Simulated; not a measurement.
# In2Fe2O6, r2SCAN: a self-consistent calculation at fixed positions

Program: an electronic-structure code (development build), plane waves with its own PAW datasets. The cell is strained, with displaced atoms. It was generated, and needn't be a real material.

## Input

Lengths are in Å, energies in eV and positions fractional. Keys for the starting density, mixing and convergence are left out.

```yaml
crystal:
  lattice:
    - [3.213117, 0.026835, -0.005116]
    - [-1.583319, 2.663706, -0.008341]
    - [-0.01872, -0.046055, 12.046197]
  atoms:
    - { symbol: In, position: [0.972208, 0.988277, 0.004812] }
    - { symbol: In, position: [0.995982, 0.969758, 0.500066] }
    - { symbol: Fe, position: [0.639968, 0.348883, 0.263775] }
    - { symbol: Fe, position: [0.292833, 0.674572, 0.757673] }
    - { symbol: O, position: [0.667849, 0.358386, 0.082608] }
    - { symbol: O, position: [0.292157, 0.650994, 0.596588] }
    - { symbol: O, position: [0.772852, 0.395987, 0.412107] }
    - { symbol: O, position: [0.425465, 0.730821, 0.915056] }
    - { symbol: O, position: [0.031181, 0.002222, 0.263208] }
    - { symbol: O, position: [0.973423, 0.088175, 0.751278] }
kpoints:
  mp_grid: { grid: [6, 7, 2], shift: [0.5, 0.0, 0.0] }
magnetization:
  spin_polarized: false
scf:
  occupations: { method: fermi_dirac }
  lower_state_search: "off"
hamiltonian:
  pseudopotentials: { kind: paw }
  xc: r2scan
basis:
  ecutwfc: 500
```

## Result

- Free energy: -23601.5657 eV per cell, -2360.1566 eV per atom (its zero depends on the PAW datasets)
- Energy extrapolated to zero smearing: -23601.4565 eV per cell
- Valence electrons: 94
- k-points at the start of the run: 42
- Spin: not polarised

Electrons near each atom are the smooth valence density's integral over a sphere (radii in Å: In 1.40, Fe 1.40, O 0.95). The spheres may overlap, only waves up to 11 Å⁻¹ are summed, and the values aren't ionic charges.

| Atom | Electrons |
|---|---|
| In 1 | 12.29 |
| In 2 | 12.09 |
| Fe 3 | 17.22 |
| Fe 4 | 17.41 |
| O 5 | 5.84 |
| O 6 | 5.79 |
| O 7 | 5.92 |
| O 8 | 5.86 |
| O 9 | 5.85 |
| O 10 | 5.90 |

Long-wave Fourier components of the smooth valence density, as its integral over the cell times exp(-iG·r), in electrons:

| h k l | d, Å | Re | Im |
|---|---|---|---|
| 0 0 1 | 12.046 | -0.68 | 0.04 |
| 0 0 2 | 6.023 | -7.58 | 4.00 |
| 0 0 3 | 4.015 | 4.21 | -1.34 |
| 0 0 4 | 3.011 | 34.6 | -7.99 |
| 1 0 0 | 2.776 | 6.08 | 1.09 |
| 1 -1 0 | 2.734 | 1.72 | -1.20 |
| 1 0 -1 | 2.709 | -28.9 | -0.76 |
| 1 0 1 | 2.701 | 19.7 | 3.16 |
| 0 1 0 | 2.677 | 1.20 | 2.10 |
| 1 -1 1 | 2.667 | -26.3 | -3.20 |
| 1 -1 -1 | 2.666 | 29.8 | 9.07 |
| 0 1 -1 | 2.617 | 24.7 | -1.32 |
| 0 1 1 | 2.609 | -20.3 | 2.38 |
| 1 0 -2 | 2.527 | 14.1 | 5.76 |

This state isn't known to be the ground state.
